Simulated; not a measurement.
# S6Li7SbAs, a composed functional: a self-consistent calculation at fixed positions

Program: an electronic-structure code (development build), plane waves with its own PAW datasets. The cell is a crystal's, with a point defect. It was generated, and needn't be a real material.

## Input

Lengths are in Å, energies in eV and positions fractional. Keys for the starting density, mixing and convergence are left out.

```yaml
crystal:
  lattice:
    - [6.35455, -0.077178, -0.042183]
    - [-3.244114, 5.739764, 0.12793]
    - [0.005231, -3.685762, 5.885159]
  atoms:
    - { symbol: S, position: [0.408434, 0.20527, 0.242869] }
    - { symbol: S, position: [0.054473, 0.441274, 0.234387] }
    - { symbol: S, position: [0.800076, 0.83873, 0.242616] }
    - { symbol: Li, position: [0.433191, 0.57746, 0.329836] }
    - { symbol: Li, position: [0.755116, 0.198435, 0.335601] }
    - { symbol: Li, position: [0.128181, 0.887306, 0.318882] }
    - { symbol: S, position: [0.908015, 0.516645, 0.752917] }
    - { symbol: S, position: [0.247273, 0.127038, 0.749466] }
    - { symbol: S, position: [0.638512, 0.867733, 0.769672] }
    - { symbol: Li, position: [0.528837, 0.450042, 0.663087] }
    - { symbol: Li, position: [0.229428, 0.749617, 0.665434] }
    - { symbol: Li, position: [0.917278, 0.134512, 0.67034] }
    - { symbol: Li, position: [0.658684, 0.312952, 5.8e-05] }
    - { symbol: Sb, position: [0.989126, 0.988979, 0.995001] }
    - { symbol: As, position: [0.345533, 0.641605, 0.009057] }
kpoints:
  mp_grid: { grid: [4, 4, 3], shift: [0.5, 0.0, 0.5] }
magnetization:
  spin_polarized: false
scf:
  occupations: { method: methfessel_paxton, width: 0.0154 }
  lower_state_search: "off"
hamiltonian:
  pseudopotentials: { kind: paw }
  xc: { exchange: r2scan, correlation: pbe }
basis:
  ecutwfc: 500
```

## Result

- Free energy: -18244.4115 eV per cell, -1216.2941 eV per atom (its zero depends on the PAW datasets)
- Energy extrapolated to zero smearing: -18244.4113 eV per cell
- Valence electrons: 87
- k-points at the start of the run: 24
- Spin: not polarised

Electrons near each atom are the smooth valence density's integral over a sphere (radii in Å: S 1.32, Li 1.40, Sb 1.40, As 1.40). The spheres may overlap, only waves up to 11 Å⁻¹ are summed, and the values aren't ionic charges.

| Atom | Electrons |
|---|---|
| S 1 | 5.59 |
| S 2 | 5.58 |
| S 3 | 5.61 |
| Li 4 | 3.57 |
| Li 5 | 3.31 |
| Li 6 | 3.52 |
| S 7 | 5.51 |
| S 8 | 5.56 |
| S 9 | 5.69 |
| Li 10 | 3.34 |
| Li 11 | 3.41 |
| Li 12 | 3.41 |
| Li 13 | 2.88 |
| Sb 14 | 13.45 |
| As 15 | 13.80 |

Long-wave Fourier components of the smooth valence density, as its integral over the cell times exp(-iG·r), in electrons:

| h k l | d, Å | Re | Im |
|---|---|---|---|
| 0 0 1 | 5.953 | 22.6 | -0.49 |
| 1 -1 0 | 5.394 | 9.56 | 9.61 |
| 0 1 -1 | 5.369 | 5.21 | 6.71 |
| 1 0 0 | 5.262 | 5.98 | -7.13 |
| 0 1 0 | 4.887 | 3.85 | 7.00 |
| 1 -1 1 | 4.685 | 8.03 | 9.28 |
| 1 0 -1 | 4.664 | 5.02 | -7.11 |
| 1 -1 -1 | 3.544 | 4.75 | 9.06 |
| 1 0 1 | 3.477 | 1.67 | -5.54 |
| 0 1 -2 | 3.451 | 1.17 | 5.22 |
| 1 -2 1 | 3.294 | 6.64 | -4.44 |
| 1 1 -1 | 3.227 | 7.14 | 3.53 |
| 2 -1 0 | 3.176 | 6.98 | -1.93 |
| 0 1 1 | 3.079 | 1.35 | 8.11 |

This state isn't known to be the ground state.
